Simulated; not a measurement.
# Si4Ir4Eu2, r2SCAN: a self-consistent calculation at fixed positions

Program: an electronic-structure code (development build), plane waves with its own PAW datasets. The cell is a slab in vacuum. It was generated, and needn't be a real material.

## Input

Lengths are in Å, energies in eV and positions fractional. Keys for the starting density, mixing and convergence are left out.

```yaml
crystal:
  lattice:
    - [6.606619, 0.0, 0.0]
    - [-1.382934, 5.798009, 0.0]
    - [0.0, 0.0, 20.88467364]
  atoms:
    - { symbol: Si, position: [0.099428, 0.122572, 0.48616506] }
    - { symbol: Si, position: [0.207395, 0.641936, 0.40699702] }
    - { symbol: Si, position: [0.446437, 0.522251, 0.58226694] }
    - { symbol: Si, position: [0.664333, 0.479154, 0.4266038] }
    - { symbol: Ir, position: [0.925536, 0.311664, 0.41409937] }
    - { symbol: Ir, position: [0.371186, 0.466273, 0.47377651] }
    - { symbol: Ir, position: [0.944164, 0.827871, 0.42061881] }
    - { symbol: Ir, position: [0.162357, 0.197774, 0.59300298] }
    - { symbol: Eu, position: [0.986816, 0.633881, 0.56434357] }
    - { symbol: Eu, position: [0.571486, 0.992525, 0.50648046] }
kpoints:
  mp_grid: { grid: [3, 3, 1], shift: [0.5, 0.0, 0.0] }
magnetization:
  spin_polarized: false
scf:
  occupations: { method: gaussian, width: 0.0141 }
hamiltonian:
  pseudopotentials: { kind: paw }
  xc: r2scan
efield:
  axis: 3
  dipole_correction: true
basis:
  ecutwfc: 500
```

## Result

- Free energy: -67896.1751 eV per cell, -6789.6175 eV per atom (its zero depends on the PAW datasets)
- Energy extrapolated to zero smearing: -67896.1739 eV per cell
- Valence electrons: 118
- k-points at the start of the run: 5
- Spin: not polarised

Electrons near each atom are the smooth valence density's integral over a sphere (radii in Å: Si 1.40, Ir 1.40, Eu 1.40). The spheres may overlap, only waves up to 11 Å⁻¹ are summed, and the values aren't ionic charges.

| Atom | Electrons |
|---|---|
| Si 1 | 4.07 |
| Si 2 | 3.88 |
| Si 3 | 3.43 |
| Si 4 | 4.04 |
| Ir 5 | 16.16 |
| Ir 6 | 16.52 |
| Ir 7 | 16.12 |
| Ir 8 | 15.97 |
| Eu 9 | 14.60 |
| Eu 10 | 14.60 |

Long-wave Fourier components of the smooth valence density, as its integral over the cell times exp(-iG·r), in electrons:

| h k l | d, Å | Re | Im |
|---|---|---|---|
| 0 0 1 | 20.885 | -106 | -5.23 |
| 0 0 2 | 10.442 | 74.0 | 9.14 |
| 0 0 3 | 6.962 | -34.2 | -10.9 |
| 1 0 0 | 6.426 | 25.2 | -7.40 |
| 1 0 1 | 6.142 | -9.15 | 2.52 |
| 1 0 -1 | 6.142 | -29.8 | 10.2 |
| 0 1 0 | 5.798 | -8.87 | -6.25 |
| 0 1 1 | 5.587 | 10.6 | 6.74 |
| 0 1 -1 | 5.587 | 4.87 | 2.67 |
| 1 0 2 | 5.473 | -12.0 | 1.95 |
| 1 0 -2 | 5.473 | 21.0 | -9.67 |
| 0 0 4 | 5.221 | -0.65 | 10.4 |
| 0 1 2 | 5.069 | -8.62 | -4.21 |
| 0 1 -2 | 5.069 | -0.83 | 2.51 |

This state isn't known to be the ground state.
